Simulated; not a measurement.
# CoSmTe3, PBE: a self-consistent calculation at fixed positions

Program: an electronic-structure code (development build), plane waves with its own PAW datasets. The cell is a known structure type with other elements put in, at an estimated volume. It was generated, and needn't be a real material.

## Input

Lengths are in Å, energies in eV and positions fractional. Keys for the starting density, mixing and convergence are left out.

```yaml
crystal:
  lattice:
    - [4.913615, 0.0, 0.0]
    - [0.0, 4.913615, 0.0]
    - [0.0, 0.0, 4.913615]
  atoms:
    - { symbol: Co, position: [0.5, 0.5, 0.5] }
    - { symbol: Sm, position: [0.0, 0.0, 0.0] }
    - { symbol: Te, position: [0.5, 0.5, 0.0] }
    - { symbol: Te, position: [0.0, 0.5, 0.5] }
    - { symbol: Te, position: [0.5, 0.0, 0.5] }
kpoints:
  mp_grid: { grid: [4, 4, 4], shift: [0.5, 0.5, 0.5] }
magnetization:
  spin_polarized: false
scf:
  occupations: { method: fermi_dirac }
  lower_state_search: "off"
hamiltonian:
  pseudopotentials: { kind: paw }
  xc: pbe
basis:
  ecutwfc: 420
```

## Result

- Free energy: -34307.4745 eV per cell, -6861.4949 eV per atom (its zero depends on the PAW datasets)
- Energy extrapolated to zero smearing: -34307.0441 eV per cell
- Valence electrons: 81
- k-points at the start of the run: 4
- Spin: not polarised

Electrons near each atom are the smooth valence density's integral over a sphere (radii in Å: Co 1.39, Sm 1.40, Te 1.40). The spheres may overlap, only waves up to 11 Å⁻¹ are summed, and the values aren't ionic charges.

| Atom | Electrons |
|---|---|
| Co 1 | 17.25 |
| Sm 2 | 13.63 |
| Te 3 | 14.28 |
| Te 4 | 14.28 |
| Te 5 | 14.28 |

Long-wave Fourier components of the smooth valence density, as its integral over the cell times exp(-iG·r), in electrons:

| h k l | d, Å | Re | Im |
|---|---|---|---|
| 0 0 1 | 4.914 | -15.6 | 0.00 |
| 0 1 0 | 4.914 | -15.6 | 0.00 |
| 1 0 0 | 4.914 | -15.6 | 0.00 |
| 0 1 1 | 3.474 | 12.8 | 0.00 |
| 0 1 -1 | 3.474 | 12.8 | 0.00 |
| 1 0 1 | 3.474 | 12.8 | 0.00 |
| 1 0 -1 | 3.474 | 12.8 | 0.00 |
| 1 1 0 | 3.474 | 12.8 | 0.00 |
| 1 -1 0 | 3.474 | 12.8 | 0.00 |
| 1 1 1 | 2.837 | 22.7 | 0.00 |
| 1 1 -1 | 2.837 | 22.7 | 0.00 |
| 1 -1 1 | 2.837 | 22.7 | 0.00 |
| 1 -1 -1 | 2.837 | 22.7 | 0.00 |
| 0 0 2 | 2.457 | 41.3 | 0.00 |

This state isn't known to be the ground state.
